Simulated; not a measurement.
# KNaCu2Tb2S6, PBE: a self-consistent calculation at fixed positions

Program: an electronic-structure code (development build), plane waves with its own PAW datasets. The cell is a crystal's, with a point defect. It was generated, and needn't be a real material.

## Input

Lengths are in Å, energies in eV and positions fractional. Keys for the starting density, mixing and convergence are left out.

```yaml
crystal:
  lattice:
    - [3.607476, -0.099904, -0.069322]
    - [1.992029, -6.964226, -0.077749]
    - [0.182135, -0.060066, -9.599921]
  atoms:
    - { symbol: K, position: [0.762353, 0.512339, 0.735143] }
    - { symbol: Na, position: [0.279164, 0.48345, 0.235604] }
    - { symbol: Cu, position: [0.442654, 0.081946, 0.751878] }
    - { symbol: Cu, position: [0.563871, 0.922795, 0.233447] }
    - { symbol: Tb, position: [0.999506, 0.991562, 0.000473] }
    - { symbol: Tb, position: [0.968127, 0.020408, 0.494062] }
    - { symbol: S, position: [0.041344, 0.878225, 0.762995] }
    - { symbol: S, position: [0.931431, 0.132782, 0.251216] }
    - { symbol: S, position: [0.42022, 0.231845, 0.941242] }
    - { symbol: S, position: [0.62217, 0.7459, 0.424122] }
    - { symbol: S, position: [0.615815, 0.762803, 0.047006] }
    - { symbol: S, position: [0.371098, 0.244777, 0.548076] }
kpoints:
  mp_grid: { grid: [5, 3, 2], shift: [0.5, 0.0, 0.0] }
magnetization:
  spin_polarized: false
scf:
  occupations: { method: fermi_dirac }
  lower_state_search: "off"
hamiltonian:
  pseudopotentials: { kind: paw }
  xc: pbe
basis:
  ecutwfc: 420
```

## Result

- Free energy: -41576.0884 eV per cell, -3464.6740 eV per atom (its zero depends on the PAW datasets)
- Energy extrapolated to zero smearing: -41575.4268 eV per cell
- Valence electrons: 130
- k-points at the start of the run: 16
- Spin: not polarised

Electrons near each atom are the smooth valence density's integral over a sphere (radii in Å: K 1.40, Na 1.40, Cu 1.40, Tb 1.40, S 1.32). The spheres may overlap, only waves up to 11 Å⁻¹ are summed, and the values aren't ionic charges.

| Atom | Electrons |
|---|---|
| K 1 | 7.87 |
| Na 2 | 8.15 |
| Cu 3 | 19.14 |
| Cu 4 | 19.16 |
| Tb 5 | 17.49 |
| Tb 6 | 17.30 |
| S 7 | 5.55 |
| S 8 | 5.54 |
| S 9 | 5.58 |
| S 10 | 5.39 |
| S 11 | 5.62 |
| S 12 | 5.59 |

Long-wave Fourier components of the smooth valence density, as its integral over the cell times exp(-iG·r), in electrons:

| h k l | d, Å | Re | Im |
|---|---|---|---|
| 0 0 1 | 9.594 | 2.80 | -1.41 |
| 0 1 0 | 6.906 | 57.4 | -2.20 |
| 0 1 1 | 5.634 | 18.1 | 4.46 |
| 0 1 -1 | 5.576 | -12.1 | 3.99 |
| 0 0 2 | 4.797 | -12.8 | -2.27 |
| 0 1 2 | 3.960 | 9.11 | 0.68 |
| 0 1 -2 | 3.920 | 7.40 | -1.77 |
| 1 1 0 | 3.532 | -8.19 | 4.59 |
| 0 2 0 | 3.453 | 41.0 | -2.43 |
| 1 0 0 | 3.439 | -7.77 | 3.02 |
| 1 1 1 | 3.358 | 1.61 | -0.39 |
| 1 1 -1 | 3.273 | -3.91 | 3.04 |
| 1 0 1 | 3.272 | 1.97 | -1.16 |
| 0 2 1 | 3.260 | 23.1 | 4.44 |

This state isn't known to be the ground state.
